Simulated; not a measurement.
# Ho4H8, PBE: a self-consistent calculation at fixed positions

Program: an electronic-structure code (development build), plane waves with its own PAW datasets. The cell is strained, with displaced atoms. It was generated, and needn't be a real material.

## Input

Lengths are in Å, energies in eV and positions fractional. Keys for the starting density, mixing and convergence are left out.

```yaml
crystal:
  lattice:
    - [-2.612394, 5.282372, 2.608948]
    - [2.488575, -2.699816, 5.211338]
    - [2.633169, 2.690141, -0.077135]
  atoms:
    - { symbol: Ho, position: [0.002028, 0.019238, 0.939489] }
    - { symbol: Ho, position: [0.025393, 0.544353, 0.452352] }
    - { symbol: Ho, position: [0.497561, 0.743482, 0.70211] }
    - { symbol: Ho, position: [0.528544, 0.253657, 0.280337] }
    - { symbol: H, position: [0.120481, 0.176221, 0.390673] }
    - { symbol: H, position: [0.114369, 0.654657, 0.899858] }
    - { symbol: H, position: [0.635011, 0.998434, 0.242156] }
    - { symbol: H, position: [0.607849, 0.415234, 0.695177] }
    - { symbol: H, position: [0.297397, 0.540432, 0.343172] }
    - { symbol: H, position: [0.344868, 0.045203, 0.765854] }
    - { symbol: H, position: [0.865503, 0.3413, 0.024058] }
    - { symbol: H, position: [0.869447, 0.838377, 0.574902] }
kpoints:
  mp_grid: { grid: [3, 3, 5], shift: [0.0, 0.5, 0.0] }
magnetization:
  spin_polarized: false
scf:
  occupations: { method: fermi_dirac }
  lower_state_search: "off"
hamiltonian:
  pseudopotentials: { kind: paw }
  xc: pbe
basis:
  ecutwfc: 420
```

## Result

- Free energy: -45399.7295 eV per cell, -3783.3108 eV per atom (its zero depends on the PAW datasets)
- Energy extrapolated to zero smearing: -45398.3973 eV per cell
- Valence electrons: 92
- k-points at the start of the run: 23
- Spin: not polarised

Electrons near each atom are the smooth valence density's integral over a sphere (radii in Å: Ho 1.40, H 0.66). The spheres may overlap, only waves up to 11 Å⁻¹ are summed, and the values aren't ionic charges.

| Atom | Electrons |
|---|---|
| Ho 1 | 18.99 |
| Ho 2 | 19.16 |
| Ho 3 | 18.93 |
| Ho 4 | 19.07 |
| H 5 | 0.67 |
| H 6 | 0.72 |
| H 7 | 0.73 |
| H 8 | 0.70 |
| H 9 | 0.76 |
| H 10 | 0.69 |
| H 11 | 0.68 |
| H 12 | 0.70 |

Long-wave Fourier components of the smooth valence density, as the integral over the cell of the density times exp(-iG·r), in electrons:

| h k l | d, Å | Re | Im |
|---|---|---|---|
| 0 1 0 | 6.277 | -0.61 | 2.27 |
| 1 0 0 | 6.072 | 0.60 | -0.43 |
| 1 -1 0 | 4.786 | -2.80 | -0.08 |
| 1 1 0 | 4.038 | 5.43 | 5.16 |
| 0 0 1 | 3.599 | -8.35 | 1.06 |
| 1 0 1 | 3.587 | 9.65 | 3.21 |
| 1 -1 1 | 3.249 | -1.22 | 13.2 |
| 0 2 0 | 3.139 | -1.30 | -11.3 |
| 0 1 1 | 3.129 | -0.56 | 1.67 |
| 0 1 -1 | 3.115 | 51.0 | -15.4 |
| 2 0 0 | 3.036 | 52.3 | -9.33 |
| 1 -2 0 | 3.002 | 53.6 | 5.55 |
| 1 1 1 | 2.995 | 52.3 | 0.83 |
| 2 -1 0 | 2.934 | 4.67 | 1.38 |

This state isn't known to be the ground state. Spin polarisation was switched off, and a magnetic state may lie much lower.
